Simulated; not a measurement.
# WC, LDA with spin-orbit coupling: a self-consistent calculation at fixed positions

Program: an electronic-structure code (development build), plane waves with its own PAW datasets. The cell matches entry 2100660 of the Crystallography Open Database, at 1.012 times its volume per atom.

## Input

Lengths are in Å, energies in eV and positions fractional. Keys for the starting density, mixing and convergence are left out.

```yaml
crystal:
  lattice:
    - [2.90059226, 0.0, 0.0]
    - [-1.45029613, 2.5119892, 0.0]
    - [0.0, 0.0, 2.83834348]
  atoms:
    - { symbol: W, position: [0.0, 0.0, 0.0], spin: 1, spin_axis: [0.0, 0.0, 1.0] }
    - { symbol: C, position: [0.6667, 0.3333, 0.5] }
kpoints:
  mp_grid: { grid: [7, 7, 6], shift: [0.0, 0.0, 0.5] }
magnetization:
  noncollinear: true
  spin_orbit: true
scf:
  occupations: { method: fermi_dirac }
hamiltonian:
  pseudopotentials: { kind: paw_fr }
  xc: lda
basis:
  ecutwfc: 420
```

## Result

- Free energy: -10396.9911 eV per cell, -5198.4955 eV per atom (its zero depends on the PAW datasets)
- Energy extrapolated to zero smearing: -10396.9855 eV per cell
- Valence electrons: 18
- k-points at the start of the run: 84
- Spin: spinor wavefunctions, with every site's spin moment under 0.01 μB

Electrons near each atom are the smooth valence density's integral over a sphere (radii in Å: W 1.40, C 1.06). The spheres may overlap, only waves up to 11 Å⁻¹ are summed, and the values aren't ionic charges.

| Atom | Electrons |
|---|---|
| W 1 | 13.03 |
| C 2 | 4.08 |

Long-wave Fourier components of the smooth valence density, as its integral over the cell times exp(-iG·r), in electrons:

| h k l | d, Å | Re | Im |
|---|---|---|---|
| 0 0 1 | 2.838 | 4.63 | 0.00 |
| 0 1 0 | 2.512 | 4.85 | -1.61 |
| 1 0 0 | 2.512 | 4.85 | 1.61 |
| 1 -1 0 | 2.512 | 4.85 | -1.61 |
| 0 1 1 | 1.881 | 3.91 | 0.91 |
| 0 1 -1 | 1.881 | 3.91 | 0.91 |
| 1 0 1 | 1.881 | 3.91 | -0.91 |
| 1 0 -1 | 1.881 | 3.91 | -0.91 |
| 1 -1 1 | 1.881 | 3.91 | 0.91 |
| 1 -1 -1 | 1.881 | 3.91 | 0.91 |
| 1 1 0 | 1.450 | 2.03 | 0.00 |
| 1 -2 0 | 1.450 | 2.03 | 0.00 |
| 2 -1 0 | 1.450 | 2.03 | 0.00 |
| 0 0 2 | 1.419 | 1.85 | 0.00 |

This state isn't known to be the ground state.
